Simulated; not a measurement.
# Rh4Bi8, a composed functional: a self-consistent calculation at fixed positions

Program: an electronic-structure code (development build), plane waves with its own PAW datasets. The cell is a known structure type with other elements put in, then strained and with its atoms displaced. It was generated, and needn't be a real material.

## Input

Lengths are in Å, energies in eV and positions fractional. Keys for the starting density, mixing and convergence are left out.

```yaml
crystal:
  lattice:
    - [6.765712, -0.010394, 0.049039]
    - [-0.010423, 6.847789, -0.046734]
    - [-2.664807, -0.039407, 6.372186]
  atoms:
    - { symbol: Rh, position: [0.27893, 9.7e-05, 0.281305] }
    - { symbol: Rh, position: [0.709948, 0.497252, 0.206391] }
    - { symbol: Rh, position: [0.705796, 0.010082, 0.705137] }
    - { symbol: Rh, position: [0.289573, 0.492257, 0.787269] }
    - { symbol: Bi, position: [0.33826, 0.3676, 0.174548] }
    - { symbol: Bi, position: [0.675343, 0.851515, 0.312807] }
    - { symbol: Bi, position: [0.669504, 0.639073, 0.819193] }
    - { symbol: Bi, position: [0.326059, 0.126144, 0.669604] }
    - { symbol: Bi, position: [0.144505, 0.626205, 0.38306] }
    - { symbol: Bi, position: [0.851136, 0.119403, 0.136764] }
    - { symbol: Bi, position: [0.849181, 0.379, 0.628192] }
    - { symbol: Bi, position: [0.155474, 0.889619, 0.870005] }
kpoints:
  mp_grid: { grid: [3, 3, 3], shift: [0.5, 0.0, 0.5] }
magnetization:
  spin_polarized: false
scf:
  occupations: { method: cold, width: 0.1464 }
  lower_state_search: "off"
hamiltonian:
  pseudopotentials: { kind: paw }
  xc: { exchange: slater, correlation: lda }
basis:
  ecutwfc: 420
```

## Result

- Free energy: -121801.8073 eV per cell, -10150.1506 eV per atom (its zero depends on the PAW datasets)
- Energy extrapolated to zero smearing: -121801.8122 eV per cell
- Valence electrons: 188
- k-points at the start of the run: 14
- Spin: not polarised

Electrons near each atom are the smooth valence density's integral over a sphere (radii in Å: Rh 1.40, Bi 1.40). The spheres may overlap, only waves up to 11 Å⁻¹ are summed, and the values aren't ionic charges.

| Atom | Electrons |
|---|---|
| Rh 1 | 16.27 |
| Rh 2 | 16.37 |
| Rh 3 | 16.25 |
| Rh 4 | 16.29 |
| Bi 5 | 12.99 |
| Bi 6 | 13.01 |
| Bi 7 | 12.99 |
| Bi 8 | 13.06 |
| Bi 9 | 12.90 |
| Bi 10 | 12.93 |
| Bi 11 | 12.92 |
| Bi 12 | 12.94 |

Long-wave Fourier components of the smooth valence density, as its integral over the cell times exp(-iG·r), in electrons:

| h k l | d, Å | Re | Im |
|---|---|---|---|
| 0 1 0 | 6.847 | 0.72 | -0.73 |
| 0 0 1 | 6.391 | -0.67 | -0.25 |
| 1 0 0 | 6.261 | -9.03 | 0.00 |
| 1 0 -1 | 5.676 | -3.49 | 1.17 |
| 0 1 -1 | 4.704 | -5.07 | -0.35 |
| 0 1 1 | 4.641 | -2.44 | -0.42 |
| 1 -1 0 | 4.639 | 6.03 | -2.31 |
| 1 1 0 | 4.602 | -3.03 | -1.99 |
| 1 1 -1 | 4.380 | 31.0 | 0.17 |
| 1 -1 -1 | 4.359 | 34.1 | 2.69 |
| 1 0 1 | 3.808 | -0.21 | -1.01 |
| 0 2 0 | 3.424 | 44.7 | -0.39 |
| 1 0 -2 | 3.419 | -6.20 | -4.29 |
| 2 0 -1 | 3.359 | -0.62 | 1.19 |

This state isn't known to be the ground state.
